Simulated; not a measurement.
# O6DyCuW, PBE: a self-consistent calculation at fixed positions

Program: an electronic-structure code (development build), plane waves with its own PAW datasets. The cell is a crystal's, with a point defect. It was generated, and needn't be a real material.

## Input

Lengths are in Å, energies in eV and positions fractional. Keys for the starting density, mixing and convergence are left out.

```yaml
crystal:
  lattice:
    - [-0.017553, 5.150321, 0.004798]
    - [5.216273, -0.017553, 0.02088]
    - [2.583175, 2.562665, -3.987921]
  atoms:
    - { symbol: O, position: [0.232475, 0.249508, 0.536991] }
    - { symbol: O, position: [0.728807, 0.764711, 0.440808] }
    - { symbol: Dy, position: [0.247854, 0.768746, 0.48859] }
    - { symbol: O, position: [0.285205, 0.230983, 0.94884] }
    - { symbol: O, position: [0.202845, 0.678151, 0.007798] }
    - { symbol: O, position: [0.724072, 0.80052, 0.972751] }
    - { symbol: O, position: [0.784448, 0.280989, 0.013223] }
    - { symbol: Cu, position: [0.546003, 0.513757, 0.990057] }
    - { symbol: W, position: [0.033474, 0.976219, 0.974193] }
kpoints:
  mp_grid: { grid: [4, 4, 5], shift: [0.5, 0.0, 0.0] }
magnetization:
  spin_polarized: false
scf:
  occupations: { method: fermi_dirac }
  lower_state_search: "off"
hamiltonian:
  pseudopotentials: { kind: paw }
  xc: pbe
basis:
  ecutwfc: 420
```

## Result

- Free energy: -31014.9665 eV per cell, -3446.1074 eV per atom (its zero depends on the PAW datasets)
- Energy extrapolated to zero smearing: -31014.5283 eV per cell
- Valence electrons: 89
- k-points at the start of the run: 40
- Spin: not polarised

Electrons near each atom are the smooth valence density's integral over a sphere (radii in Å: O 0.95, Dy 1.40, Cu 1.40, W 1.40). The spheres may overlap, only waves up to 11 Å⁻¹ are summed, and the values aren't ionic charges.

| Atom | Electrons |
|---|---|
| O 1 | 5.81 |
| O 2 | 5.70 |
| Dy 3 | 17.72 |
| O 4 | 5.79 |
| O 5 | 5.82 |
| O 6 | 5.89 |
| O 7 | 5.69 |
| Cu 8 | 19.94 |
| W 9 | 14.61 |

Long-wave Fourier components of the smooth valence density, as its integral over the cell times exp(-iG·r), in electrons:

| h k l | d, Å | Re | Im |
|---|---|---|---|
| 0 1 0 | 4.386 | -5.31 | 17.4 |
| 0 1 1 | 4.354 | -5.59 | -11.7 |
| 1 0 0 | 4.334 | -5.37 | -12.5 |
| 1 0 1 | 4.327 | -2.61 | 18.7 |
| 0 0 1 | 4.001 | 20.4 | 2.57 |
| 1 -1 0 | 3.677 | 18.2 | -4.91 |
| 1 1 1 | 3.652 | 16.9 | -2.37 |
| 1 -1 1 | 2.713 | 22.9 | 1.00 |
| 1 1 0 | 2.707 | 20.9 | -5.13 |
| 1 -1 -1 | 2.701 | 21.2 | -7.97 |
| 1 1 2 | 2.688 | 23.2 | -5.45 |
| 0 2 1 | 2.608 | 24.7 | -2.34 |
| 2 0 1 | 2.575 | 21.4 | -6.24 |
| 0 1 -1 | 2.382 | -12.9 | -8.93 |

This state isn't known to be the ground state.
